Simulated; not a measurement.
# Ru8La4, a composed functional: a self-consistent calculation at fixed positions

Program: an electronic-structure code (development build), plane waves with its own PAW datasets. The cell is a slab in vacuum. It was generated, and needn't be a real material.

## Input

Lengths are in Å, energies in eV and positions fractional. Keys for the starting density, mixing and convergence are left out.

```yaml
crystal:
  lattice:
    - [5.417069, 0.0, 0.0]
    - [0.031594, 5.452512, 0.0]
    - [0.0, 0.0, 23.76902124]
  atoms:
    - { symbol: Ru, position: [0.83384, 0.555031, 0.35760833] }
    - { symbol: Ru, position: [0.277066, 0.083411, 0.52234603] }
    - { symbol: Ru, position: [0.30783, 0.558715, 0.36006564] }
    - { symbol: Ru, position: [0.823396, 0.016592, 0.5268678] }
    - { symbol: Ru, position: [0.054088, 0.307377, 0.43946305] }
    - { symbol: Ru, position: [0.540337, 0.786666, 0.59663398] }
    - { symbol: Ru, position: [0.02691, 0.810357, 0.43380487] }
    - { symbol: Ru, position: [0.552009, 0.300305, 0.5994913] }
    - { symbol: La, position: [0.545437, 0.561677, 0.48588557] }
    - { symbol: La, position: [0.030647, 0.043134, 0.64239167] }
    - { symbol: La, position: [0.549073, 0.065497, 0.3940346] }
    - { symbol: La, position: [0.043131, 0.518412, 0.5574506] }
kpoints:
  mp_grid: { grid: [4, 4, 1], shift: [0.5, 0.0, 0.0] }
magnetization:
  spin_polarized: false
scf:
  occupations: { method: fermi_dirac }
  lower_state_search: "off"
hamiltonian:
  pseudopotentials: { kind: paw }
  xc: { exchange: r2scan, correlation: pbesol }
efield:
  axis: 3
  dipole_correction: true
basis:
  ecutwfc: 500
```

## Result

- Free energy: -72279.5848 eV per cell, -6023.2987 eV per atom (its zero depends on the PAW datasets)
- Energy extrapolated to zero smearing: -72279.2960 eV per cell
- Valence electrons: 172
- k-points at the start of the run: 8
- Spin: not polarised

Electrons near each atom are the smooth valence density's integral over a sphere (radii in Å: Ru 1.40, La 1.40). The spheres may overlap, only waves up to 11 Å⁻¹ are summed, and the values aren't ionic charges.

| Atom | Electrons |
|---|---|
| Ru 1 | 15.03 |
| Ru 2 | 15.30 |
| Ru 3 | 15.02 |
| Ru 4 | 15.30 |
| Ru 5 | 15.18 |
| Ru 6 | 15.14 |
| Ru 7 | 15.15 |
| Ru 8 | 15.13 |
| La 9 | 8.40 |
| La 10 | 8.26 |
| La 11 | 8.24 |
| La 12 | 8.47 |

Long-wave Fourier components of the smooth valence density, as its integral over the cell times exp(-iG·r), in electrons:

| h k l | d, Å | Re | Im |
|---|---|---|---|
| 0 0 1 | 23.769 | -143 | -9.09 |
| 0 0 2 | 11.884 | 73.1 | 8.73 |
| 0 0 3 | 7.923 | -4.26 | 2.06 |
| 0 0 4 | 5.942 | -31.3 | -14.9 |
| 0 1 0 | 5.452 | -1.67 | 0.23 |
| 1 0 0 | 5.417 | 5.96 | -0.23 |
| 0 1 1 | 5.314 | 4.57 | 23.7 |
| 0 1 -1 | 5.314 | -12.4 | -19.8 |
| 1 0 1 | 5.282 | -10.7 | -12.0 |
| 1 0 -1 | 5.282 | -1.68 | 13.6 |
| 0 1 2 | 4.956 | 5.36 | -33.6 |
| 0 1 -2 | 4.956 | 26.8 | 20.3 |
| 1 0 2 | 4.929 | 15.6 | 20.9 |
| 1 0 -2 | 4.929 | -0.50 | -25.5 |

This state isn't known to be the ground state.
